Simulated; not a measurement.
# Cs4Sn2As4, RPBE: a self-consistent calculation at fixed positions

Program: an electronic-structure code (development build), plane waves with its own PAW datasets. The cell is strained, with displaced atoms. It was generated, and needn't be a real material.

## Input

Lengths are in Å, energies in eV and positions fractional. Keys for the starting density, mixing and convergence are left out.

```yaml
crystal:
  lattice:
    - [0.013745, -0.162666, 7.042995]
    - [7.302958, -3.899955, 3.626441]
    - [7.355494, 4.025583, -3.597467]
  atoms:
    - { symbol: Cs, position: [0.341616, 0.01022, 0.694563] }
    - { symbol: Cs, position: [0.664982, 0.98629, 0.296675] }
    - { symbol: Cs, position: [0.168371, 0.683268, 0.028502] }
    - { symbol: Cs, position: [0.862166, 0.296016, 0.996121] }
    - { symbol: Sn, position: [0.247943, 0.499835, 0.510219] }
    - { symbol: Sn, position: [0.751883, 0.491601, 0.484469] }
    - { symbol: As, position: [0.338932, 0.759756, 0.440449] }
    - { symbol: As, position: [0.683209, 0.216744, 0.582302] }
    - { symbol: As, position: [0.152579, 0.440884, 0.745469] }
    - { symbol: As, position: [0.824159, 0.579716, 0.231758] }
kpoints:
  mp_grid: { grid: [4, 3, 3], shift: [0.0, 0.0, 0.0] }
magnetization:
  spin_polarized: false
scf:
  occupations: { method: fermi_dirac }
  lower_state_search: "off"
hamiltonian:
  pseudopotentials: { kind: paw }
  xc: rpbe
basis:
  ecutwfc: 420
```

## Result

- Free energy: -54239.0696 eV per cell, -5423.9070 eV per atom (its zero depends on the PAW datasets)
- Energy extrapolated to zero smearing: -54239.0690 eV per cell
- Valence electrons: 124
- k-points at the start of the run: 19
- Spin: not polarised

Electrons near each atom are the smooth valence density's integral over a sphere (radii in Å: Cs 1.40, Sn 1.40, As 1.40). The spheres may overlap, only waves up to 11 Å⁻¹ are summed, and the values aren't ionic charges.

| Atom | Electrons |
|---|---|
| Cs 1 | 6.71 |
| Cs 2 | 6.71 |
| Cs 3 | 6.71 |
| Cs 4 | 6.70 |
| Sn 5 | 12.37 |
| Sn 6 | 12.35 |
| As 7 | 14.03 |
| As 8 | 14.00 |
| As 9 | 14.15 |
| As 10 | 14.12 |

Long-wave Fourier components of the smooth valence density, as its integral over the cell times exp(-iG·r), in electrons:

| h k l | d, Å | Re | Im |
|---|---|---|---|
| 0 1 1 | 7.328 | 37.1 | 1.09 |
| 0 0 1 | 6.905 | -39.0 | 0.27 |
| 0 1 0 | 6.807 | -36.9 | 1.08 |
| 1 1 0 | 6.355 | -0.36 | -0.25 |
| 1 0 -1 | 6.333 | -2.91 | 0.29 |
| 1 1 -1 | 5.336 | 1.53 | -1.29 |
| 1 0 0 | 5.095 | 1.90 | 1.31 |
| 1 0 -2 | 4.331 | -18.1 | -1.15 |
| 1 2 0 | 4.297 | 24.0 | -0.40 |
| 1 1 1 | 4.212 | -24.5 | -0.20 |
| 0 1 2 | 4.166 | -23.3 | 1.30 |
| 1 -1 -1 | 4.155 | 27.3 | 1.41 |
| 0 2 1 | 4.102 | -23.3 | 0.90 |
| 1 2 1 | 4.022 | -0.19 | 0.82 |

This state isn't known to be the ground state.
